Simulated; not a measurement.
# BH, a composed functional: a self-consistent calculation at fixed positions

Program: an electronic-structure code (development build), plane waves with its own PAW datasets. The cell is a known structure type with other elements put in, at an estimated volume. It was generated, and needn't be a real material.

## Input

Lengths are in Å, energies in eV and positions fractional. Keys for the starting density, mixing and convergence are left out.

```yaml
crystal:
  lattice:
    - [0.0, 1.920186, 1.920186]
    - [1.920186, 0.0, 1.920186]
    - [1.920186, 1.920186, 0.0]
  atoms:
    - { symbol: B, position: [0.0, 0.0, 0.0] }
    - { symbol: H, position: [0.5, 0.5, 0.5] }
kpoints:
  mp_grid: { grid: [8, 8, 8], shift: [0.0, 0.0, 0.0] }
magnetization:
  spin_polarized: false
scf:
  occupations: { method: fermi_dirac, width: 0.0648 }
  lower_state_search: "off"
hamiltonian:
  pseudopotentials: { kind: paw }
  xc: { exchange: r2scan, correlation: pbe }
basis:
  ecutwfc: 500
```

## Result

- Free energy: -168.4176 eV per cell, -84.2088 eV per atom (its zero depends on the PAW datasets)
- Energy extrapolated to zero smearing: -168.4135 eV per cell
- Valence electrons: 4
- k-points at the start of the run: 29
- Spin: not polarised

Electrons near each atom are the smooth valence density's integral over a sphere (radii in Å: B 1.15, H 0.66). The spheres may overlap, only waves up to 11 Å⁻¹ are summed, and the values aren't ionic charges.

| Atom | Electrons |
|---|---|
| B 1 | 2.19 |
| H 2 | 0.56 |

Long-wave Fourier components of the smooth valence density, as its integral over the cell times exp(-iG·r), in electrons:

| h k l | d, Å | Re | Im |
|---|---|---|---|
| 0 0 1 | 2.217 | 0.11 | 0.00 |
| 0 1 0 | 2.217 | 0.11 | 0.00 |
| 1 0 0 | 2.217 | 0.11 | 0.00 |
| 1 1 1 | 2.217 | 0.11 | 0.00 |
| 0 1 1 | 1.920 | 0.63 | 0.00 |
| 1 0 1 | 1.920 | 0.63 | 0.00 |
| 1 1 0 | 1.920 | 0.63 | 0.00 |
| 1 2 1 | 1.358 | 0.12 | 0.00 |
| 2 1 1 | 1.358 | 0.12 | 0.00 |
| 0 1 -1 | 1.358 | 0.12 | 0.00 |
| 1 0 -1 | 1.358 | 0.12 | 0.00 |
| 1 1 2 | 1.358 | 0.12 | 0.00 |
| 1 -1 0 | 1.358 | 0.12 | 0.00 |
| 1 2 2 | 1.158 | -0.13 | 0.00 |

This state isn't known to be the ground state.
